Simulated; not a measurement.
# Si2Ni4, HSE06: a self-consistent calculation at fixed positions

Program: an electronic-structure code (development build), plane waves with its own PAW datasets. The cell matches entry 2310986 of the Crystallography Open Database, at 0.975 times its volume per atom.

## Input

Lengths are in Å, energies in eV and positions fractional. Keys for the starting density, mixing and convergence are left out.

```yaml
crystal:
  lattice:
    - [3.77357328, 0.0, 0.0]
    - [-1.88678664, 3.26801364, 0.0]
    - [0.0, 0.0, 4.84961192]
  atoms:
    - { symbol: Si, position: [0.3333, 0.6667, 0.75], spin: 0.0 }
    - { symbol: Si, position: [0.6666, 0.3333, 0.25], spin: 0.0 }
    - { symbol: Ni, position: [0.0, 0.0, 0.0], spin: 2.0 }
    - { symbol: Ni, position: [0.0, 0.0, 0.5], spin: 2.0 }
    - { symbol: Ni, position: [0.3333, 0.6667, 0.25], spin: 2.0 }
    - { symbol: Ni, position: [0.6666, 0.3333, 0.75], spin: 2.0 }
kpoints:
  mp_grid: { grid: [6, 6, 4], shift: [0, 0, 0] }
magnetization:
  spin_polarized: true
scf:
  occupations: { method: methfessel_paxton, width: 0.0279 }
hamiltonian:
  pseudopotentials: { kind: paw }
  xc: hse06
basis:
  ecutwfc: 420
```

## Result

- Free energy: -24626.1724 eV per cell, -4104.3621 eV per atom (its zero depends on the PAW datasets)
- Energy extrapolated to zero smearing: -24626.1724 eV per cell
- Valence electrons: 80
- k-points at the start of the run: 39
- Spin: collinear, with every site's spin moment under 0.01 μB

Electrons near each atom are the smooth valence density's integral over a sphere (radii in Å: Si 1.40, Ni 1.38). The spheres may overlap, only waves up to 11 Å⁻¹ are summed, and the values aren't ionic charges.

| Atom | Electrons |
|---|---|
| Si 1 | 4.17 |
| Si 2 | 4.17 |
| Ni 3 | 18.36 |
| Ni 4 | 18.36 |
| Ni 5 | 18.70 |
| Ni 6 | 18.70 |

Long-wave Fourier components of the smooth valence density, as its integral over the cell times exp(-iG·r), in electrons:

| h k l | d, Å | Re | Im |
|---|---|---|---|
| 0 1 0 | 3.268 | 12.9 | 0.00 |
| 1 0 0 | 3.268 | 12.9 | 0.00 |
| 1 -1 0 | 3.268 | 12.9 | 0.00 |
| 0 1 1 | 2.710 | 21.2 | 0.00 |
| 0 1 -1 | 2.710 | -21.2 | 0.00 |
| 1 0 1 | 2.710 | -21.2 | -0.01 |
| 1 0 -1 | 2.710 | 21.2 | 0.01 |
| 1 -1 1 | 2.710 | 21.2 | 0.01 |
| 1 -1 -1 | 2.710 | -21.2 | -0.01 |
| 0 0 2 | 2.425 | -0.97 | 0.00 |
| 0 1 2 | 1.947 | 30.8 | 0.00 |
| 0 1 -2 | 1.947 | 30.8 | 0.00 |
| 1 0 2 | 1.947 | 30.8 | 0.00 |
| 1 0 -2 | 1.947 | 30.8 | 0.00 |

This state isn't known to be the ground state.
